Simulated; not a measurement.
# BrBi2O4Yb, PBE: a self-consistent calculation at fixed positions

Program: an electronic-structure code (development build), plane waves with its own PAW datasets. The cell is a known structure type with other elements put in, at an estimated volume. It was generated, and needn't be a real material.

## Input

Lengths are in Å, energies in eV and positions fractional. Keys for the starting density, mixing and convergence are left out.

```yaml
crystal:
  lattice:
    - [3.857639, 0.0, 0.0]
    - [0.0, 3.857639, 0.0]
    - [0.0, 0.0, 8.926668]
  atoms:
    - { symbol: Br, position: [0.0, 0.0, 0.5] }
    - { symbol: Bi, position: [0.5, 0.5, 0.7194] }
    - { symbol: Bi, position: [0.5, 0.5, 0.2806] }
    - { symbol: O, position: [0.5, 0.0, 0.847] }
    - { symbol: O, position: [0.0, 0.5, 0.847] }
    - { symbol: O, position: [0.5, 0.0, 0.153] }
    - { symbol: O, position: [0.0, 0.5, 0.153] }
    - { symbol: Yb, position: [0.0, 0.0, 0.0] }
kpoints:
  mp_grid: { grid: [5, 5, 2], shift: [0.5, 0.5, 0.5] }
magnetization:
  spin_polarized: false
scf:
  occupations: { method: fermi_dirac, width: 0.0303 }
  lower_state_search: "off"
hamiltonian:
  pseudopotentials: { kind: paw }
  xc: pbe
basis:
  ecutwfc: 420
```

## Result

- Free energy: -43645.0357 eV per cell, -5455.6295 eV per atom (its zero depends on the PAW datasets)
- Energy extrapolated to zero smearing: -43645.0166 eV per cell
- Valence electrons: 85
- k-points at the start of the run: 6
- Spin: not polarised

Electrons near each atom are the smooth valence density's integral over a sphere (radii in Å: Br 1.40, Bi 1.40, O 0.95, Yb 1.40). The spheres may overlap, only waves up to 11 Å⁻¹ are summed, and the values aren't ionic charges.

| Atom | Electrons |
|---|---|
| Br 1 | 6.10 |
| Bi 2 | 12.74 |
| Bi 3 | 12.74 |
| O 4 | 5.68 |
| O 5 | 5.68 |
| O 6 | 5.68 |
| O 7 | 5.68 |
| Yb 8 | 22.05 |

Long-wave Fourier components of the smooth valence density, as its integral over the cell times exp(-iG·r), in electrons:

| h k l | d, Å | Re | Im |
|---|---|---|---|
| 0 0 1 | 8.927 | 24.5 | 0.00 |
| 0 0 2 | 4.463 | -2.88 | 0.00 |
| 0 1 0 | 3.858 | 3.29 | 0.00 |
| 1 0 0 | 3.858 | 3.29 | 0.00 |
| 0 1 1 | 3.541 | 17.8 | 0.00 |
| 0 1 -1 | 3.541 | 17.8 | 0.00 |
| 1 0 1 | 3.541 | 17.8 | 0.00 |
| 1 0 -1 | 3.541 | 17.8 | 0.00 |
| 0 0 3 | 2.976 | 4.61 | 0.00 |
| 0 1 2 | 2.919 | 32.9 | 0.00 |
| 0 1 -2 | 2.919 | 32.9 | 0.00 |
| 1 0 2 | 2.919 | 32.9 | 0.00 |
| 1 0 -2 | 2.919 | 32.9 | 0.00 |
| 1 1 0 | 2.728 | 14.9 | 0.00 |

This state isn't known to be the ground state.
